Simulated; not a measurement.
# O8Ta2Lu2, PBEsol: a self-consistent calculation at fixed positions

Program: an electronic-structure code (development build), plane waves with its own PAW datasets. The cell matches entry 1530904 of the Crystallography Open Database, at 1.027 times its volume per atom.

## Input

Lengths are in Å, energies in eV and positions fractional. Keys for the starting density, mixing and convergence are left out.

```yaml
crystal:
  lattice:
    - [5.286194, 0.0, 0.0]
    - [0.0, 5.471816, 0.0]
    - [-0.540876, 0.0, 5.077904]
  atoms:
    - { symbol: O, position: [0.0995, 0.0844, 0.2505] }
    - { symbol: O, position: [0.4005, 0.0844, 0.7495] }
    - { symbol: O, position: [0.9005, 0.9156, 0.7495] }
    - { symbol: O, position: [0.5995, 0.9156, 0.2505] }
    - { symbol: O, position: [0.5018, 0.433, 0.2704] }
    - { symbol: O, position: [0.9982, 0.433, 0.7296] }
    - { symbol: O, position: [0.4982, 0.567, 0.7296] }
    - { symbol: O, position: [0.0018, 0.567, 0.2704] }
    - { symbol: Ta, position: [0.25, 0.3038, 0.0] }
    - { symbol: Ta, position: [0.75, 0.6962, 0.0] }
    - { symbol: Lu, position: [0.25, 0.7681, 0.5] }
    - { symbol: Lu, position: [0.75, 0.2319, 0.5] }
kpoints:
  mp_grid: { grid: [4, 4, 4], shift: [0.5, 0.5, 0.5] }
magnetization:
  spin_polarized: false
scf:
  occupations: { method: fermi_dirac, width: 0.0387 }
  lower_state_search: "off"
hamiltonian:
  pseudopotentials: { kind: paw }
  xc: pbesol
basis:
  ecutwfc: 420
```

## Result

- Free energy: -53337.9244 eV per cell, -4444.8270 eV per atom (its zero depends on the PAW datasets)
- Energy extrapolated to zero smearing: -53337.9244 eV per cell
- Valence electrons: 124
- k-points at the start of the run: 16
- Spin: not polarised

Electrons near each atom are the smooth valence density's integral over a sphere (radii in Å: O 0.95, Ta 1.40, Lu 1.40). The spheres may overlap, only waves up to 11 Å⁻¹ are summed, and the values aren't ionic charges.

| Atom | Electrons |
|---|---|
| O 1 | 5.68 |
| O 2 | 5.68 |
| O 3 | 5.68 |
| O 4 | 5.68 |
| O 5 | 5.80 |
| O 6 | 5.80 |
| O 7 | 5.80 |
| O 8 | 5.80 |
| Ta 9 | 11.59 |
| Ta 10 | 11.59 |
| Lu 11 | 23.33 |
| Lu 12 | 23.33 |

Long-wave Fourier components of the smooth valence density, as its integral over the cell times exp(-iG·r), in electrons:

| h k l | d, Å | Re | Im |
|---|---|---|---|
| 0 1 0 | 5.472 | -2.63 | 0.00 |
| 0 0 1 | 5.078 | -26.2 | 0.00 |
| 1 1 0 | 3.791 | 17.2 | 0.00 |
| 1 -1 0 | 3.791 | -17.2 | 0.00 |
| 0 1 1 | 3.722 | -7.19 | 0.00 |
| 0 1 -1 | 3.722 | -7.19 | 0.00 |
| 1 1 -1 | 3.155 | -47.9 | 0.00 |
| 1 -1 -1 | 3.155 | 47.9 | 0.00 |
| 1 1 1 | 2.932 | -45.6 | 0.00 |
| 1 -1 1 | 2.932 | 45.6 | 0.00 |
| 0 2 0 | 2.736 | -21.3 | 0.00 |
| 2 0 0 | 2.628 | -21.1 | 0.00 |
| 0 0 2 | 2.539 | 9.99 | 0.00 |
| 2 0 -1 | 2.442 | 33.3 | 0.00 |

This state isn't known to be the ground state.
